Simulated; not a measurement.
# Cu6P8, PBE: a self-consistent calculation at fixed positions

Program: an electronic-structure code (development build), plane waves with its own PAW datasets. The cell is a known structure type with other elements put in, at an estimated volume. It was generated, and needn't be a real material.

## Input

Lengths are in Å, energies in eV and positions fractional. Keys for the starting density, mixing and convergence are left out.

```yaml
crystal:
  lattice:
    - [-4.344296, 4.344296, 4.344296]
    - [4.344296, -4.344296, 4.344296]
    - [4.344296, 4.344296, -4.344296]
  atoms:
    - { symbol: Cu, position: [0.25, 0.75, 0.5] }
    - { symbol: Cu, position: [0.75, 0.25, 0.5] }
    - { symbol: Cu, position: [0.5, 0.25, 0.75] }
    - { symbol: Cu, position: [0.5, 0.75, 0.25] }
    - { symbol: Cu, position: [0.25, 0.5, 0.75] }
    - { symbol: Cu, position: [0.75, 0.5, 0.25] }
    - { symbol: P, position: [0.384, 0.384, 0.384] }
    - { symbol: P, position: [0.384, 0.0, 0.0] }
    - { symbol: P, position: [0.0, 0.0, 0.616] }
    - { symbol: P, position: [0.0, 0.384, 0.0] }
    - { symbol: P, position: [0.616, 0.0, 0.0] }
    - { symbol: P, position: [0.616, 0.616, 0.616] }
    - { symbol: P, position: [0.0, 0.616, 0.0] }
    - { symbol: P, position: [0.0, 0.0, 0.384] }
kpoints:
  mp_grid: { grid: [3, 3, 3], shift: [0.0, 0.0, 0.0] }
magnetization:
  spin_polarized: false
scf:
  occupations: { method: fermi_dirac, width: 0.0131 }
  lower_state_search: "off"
hamiltonian:
  pseudopotentials: { kind: paw }
  xc: pbe
basis:
  ecutwfc: 420
```

## Result

- Free energy: -45777.3401 eV per cell, -3269.8100 eV per atom (its zero depends on the PAW datasets)
- Energy extrapolated to zero smearing: -45777.3375 eV per cell
- Valence electrons: 154
- k-points at the start of the run: 4
- Spin: not polarised

Electrons near each atom are the smooth valence density's integral over a sphere (radii in Å: Cu 1.40, P 1.39). The spheres may overlap, only waves up to 11 Å⁻¹ are summed, and the values aren't ionic charges.

| Atom | Electrons |
|---|---|
| Cu 1 | 17.95 |
| Cu 2 | 17.95 |
| Cu 3 | 17.95 |
| Cu 4 | 17.95 |
| Cu 5 | 17.95 |
| Cu 6 | 17.95 |
| P 7 | 4.88 |
| P 8 | 4.88 |
| P 9 | 4.88 |
| P 10 | 4.88 |
| P 11 | 4.88 |
| P 12 | 4.88 |
| P 13 | 4.88 |
| P 14 | 4.88 |

Long-wave Fourier components of the smooth valence density, as its integral over the cell times exp(-iG·r), in electrons:

| h k l | d, Å | Re | Im |
|---|---|---|---|
| 0 0 1 | 6.144 | -31.3 | 0.00 |
| 0 1 0 | 6.144 | -31.3 | 0.00 |
| 0 1 -1 | 6.144 | -31.3 | 0.00 |
| 1 0 0 | 6.144 | -31.3 | 0.00 |
| 1 0 -1 | 6.144 | -31.3 | 0.00 |
| 1 -1 0 | 6.144 | -31.3 | 0.00 |
| 1 1 -1 | 4.344 | 15.0 | 0.00 |
| 1 -1 1 | 4.344 | 15.0 | 0.00 |
| 1 -1 -1 | 4.344 | 15.0 | 0.00 |
| 0 1 1 | 3.547 | 29.3 | 0.00 |
| 0 1 -2 | 3.547 | 29.3 | 0.00 |
| 0 2 -1 | 3.547 | 29.3 | 0.00 |
| 1 0 1 | 3.547 | 29.3 | 0.00 |
| 1 0 -2 | 3.547 | 29.3 | 0.00 |

This state isn't known to be the ground state.
